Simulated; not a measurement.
# Ni2S2Mn, PBE: a self-consistent calculation at fixed positions

Program: an electronic-structure code (development build), plane waves with its own PAW datasets. The cell is a known structure type with other elements put in, then strained and with its atoms displaced. It was generated, and needn't be a real material.

## Input

Lengths are in Å, energies in eV and positions fractional. Keys for the starting density, mixing and convergence are left out.

```yaml
crystal:
  lattice:
    - [0.117858, 3.644462, -0.010654]
    - [3.455905, 0.117858, -0.085727]
    - [1.931229, 1.8991, -5.940109]
  atoms:
    - { symbol: Ni, position: [0.774521, 0.217299, 0.482992] }
    - { symbol: Ni, position: [0.269006, 0.74406, 0.494701] }
    - { symbol: S, position: [0.336896, 0.35396, 0.2893] }
    - { symbol: S, position: [0.610961, 0.62737, 0.742316] }
    - { symbol: Mn, position: [0.020164, 0.038817, 0.997095] }
kpoints:
  mp_grid: { grid: [5, 6, 3], shift: [0.0, 0.0, 0.0] }
magnetization:
  spin_polarized: false
scf:
  occupations: { method: tetrahedron }
  lower_state_search: "off"
hamiltonian:
  pseudopotentials: { kind: paw }
  xc: pbe
basis:
  ecutwfc: 420
```

## Result

- Free energy: -17379.7611 eV per cell, -3475.9522 eV per atom (its zero depends on the PAW datasets)
- Valence electrons: 63
- k-points at the start of the run: 46
- Spin: not polarised

Electrons near each atom are the smooth valence density's integral over a sphere (radii in Å: Ni 1.38, S 1.32, Mn 1.40). The spheres may overlap, only waves up to 11 Å⁻¹ are summed, and the values aren't ionic charges.

| Atom | Electrons |
|---|---|
| Ni 1 | 18.36 |
| Ni 2 | 18.35 |
| S 3 | 5.85 |
| S 4 | 5.46 |
| Mn 5 | 13.80 |

Long-wave Fourier components of the smooth valence density, as its integral over the cell times exp(-iG·r), in electrons:

| h k l | d, Å | Re | Im |
|---|---|---|---|
| 0 0 1 | 5.886 | -21.0 | -1.93 |
| 1 0 1 | 3.479 | 7.50 | -1.55 |
| 1 0 0 | 3.473 | 7.50 | -2.18 |
| 0 1 1 | 3.353 | 3.33 | -2.98 |
| 0 1 0 | 3.265 | 9.07 | -2.58 |
| 0 0 2 | 2.943 | 32.2 | 5.15 |
| 1 0 2 | 2.673 | 11.6 | -0.99 |
| 1 0 -1 | 2.663 | 11.4 | -0.24 |
| 0 1 2 | 2.655 | 16.6 | -1.40 |
| 1 1 1 | 2.589 | -12.4 | -4.16 |
| 0 1 -1 | 2.529 | 10.7 | -2.02 |
| 1 -1 0 | 2.424 | -11.1 | 7.56 |
| 1 1 2 | 2.405 | 31.6 | -0.03 |
| 1 1 0 | 2.337 | 31.2 | -3.66 |

This state isn't known to be the ground state.
